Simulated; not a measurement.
# YCl6HfCs2, r2SCAN: a self-consistent calculation at fixed positions

Program: an electronic-structure code (development build), plane waves with its own PAW datasets. The cell is a known structure type with other elements put in, at an estimated volume. It was generated, and needn't be a real material.

## Input

Lengths are in Å, energies in eV and positions fractional. Keys for the starting density, mixing and convergence are left out.

```yaml
crystal:
  lattice:
    - [0.0, 5.321003, 5.321003]
    - [5.321003, 0.0, 5.321003]
    - [5.321003, 5.321003, 0.0]
  atoms:
    - { symbol: "Y", position: [0.0, 0.0, 0.0] }
    - { symbol: Cl, position: [0.74954, 0.25046, 0.25046] }
    - { symbol: Cl, position: [0.25046, 0.74954, 0.25046] }
    - { symbol: Cl, position: [0.25046, 0.74954, 0.74954] }
    - { symbol: Cl, position: [0.74954, 0.25046, 0.74954] }
    - { symbol: Cl, position: [0.25046, 0.25046, 0.74954] }
    - { symbol: Cl, position: [0.74954, 0.74954, 0.25046] }
    - { symbol: Hf, position: [0.5, 0.5, 0.5] }
    - { symbol: Cs, position: [0.25, 0.25, 0.25] }
    - { symbol: Cs, position: [0.75, 0.75, 0.75] }
kpoints:
  mp_grid: { grid: [3, 3, 3], shift: [0.0, 0.0, 0.0] }
magnetization:
  spin_polarized: false
scf:
  occupations: { method: fermi_dirac }
  lower_state_search: "off"
hamiltonian:
  pseudopotentials: { kind: paw }
  xc: r2scan
basis:
  ecutwfc: 500
```

## Result

- Free energy: -37485.1290 eV per cell, -3748.5129 eV per atom (its zero depends on the PAW datasets)
- Energy extrapolated to zero smearing: -37485.0205 eV per cell
- Valence electrons: 97
- k-points at the start of the run: 4
- Spin: not polarised

Electrons near each atom are the smooth valence density's integral over a sphere (radii in Å: Y 1.40, Cl 1.28, Hf 1.40, Cs 1.40). The spheres may overlap, only waves up to 11 Å⁻¹ are summed, and the values aren't ionic charges.

| Atom | Electrons |
|---|---|
| Y 1 | 8.92 |
| Cl 2 | 6.28 |
| Cl 3 | 6.28 |
| Cl 4 | 6.28 |
| Cl 5 | 6.28 |
| Cl 6 | 6.28 |
| Cl 7 | 6.28 |
| Hf 8 | 23.88 |
| Cs 9 | 6.67 |
| Cs 10 | 6.67 |

Long-wave Fourier components of the smooth valence density, as its integral over the cell times exp(-iG·r), in electrons:

| h k l | d, Å | Re | Im |
|---|---|---|---|
| 0 1 0 | 6.144 | -14.5 | 0.00 |
| 1 0 0 | 6.144 | -14.5 | 0.00 |
| 0 0 1 | 6.144 | -14.5 | 0.00 |
| 1 1 1 | 6.144 | -14.5 | 0.00 |
| 0 1 1 | 5.321 | 29.8 | 0.00 |
| 1 0 1 | 5.321 | 29.8 | 0.00 |
| 1 1 0 | 5.321 | 29.8 | 0.00 |
| 1 -1 0 | 3.763 | 25.7 | 0.00 |
| 1 2 1 | 3.763 | 25.7 | 0.00 |
| 2 1 1 | 3.763 | 25.7 | 0.00 |
| 0 1 -1 | 3.763 | 25.7 | 0.00 |
| 1 0 -1 | 3.763 | 25.7 | 0.00 |
| 1 1 2 | 3.763 | 25.7 | 0.00 |
| 1 -1 1 | 3.209 | -12.5 | 0.00 |

This state isn't known to be the ground state.
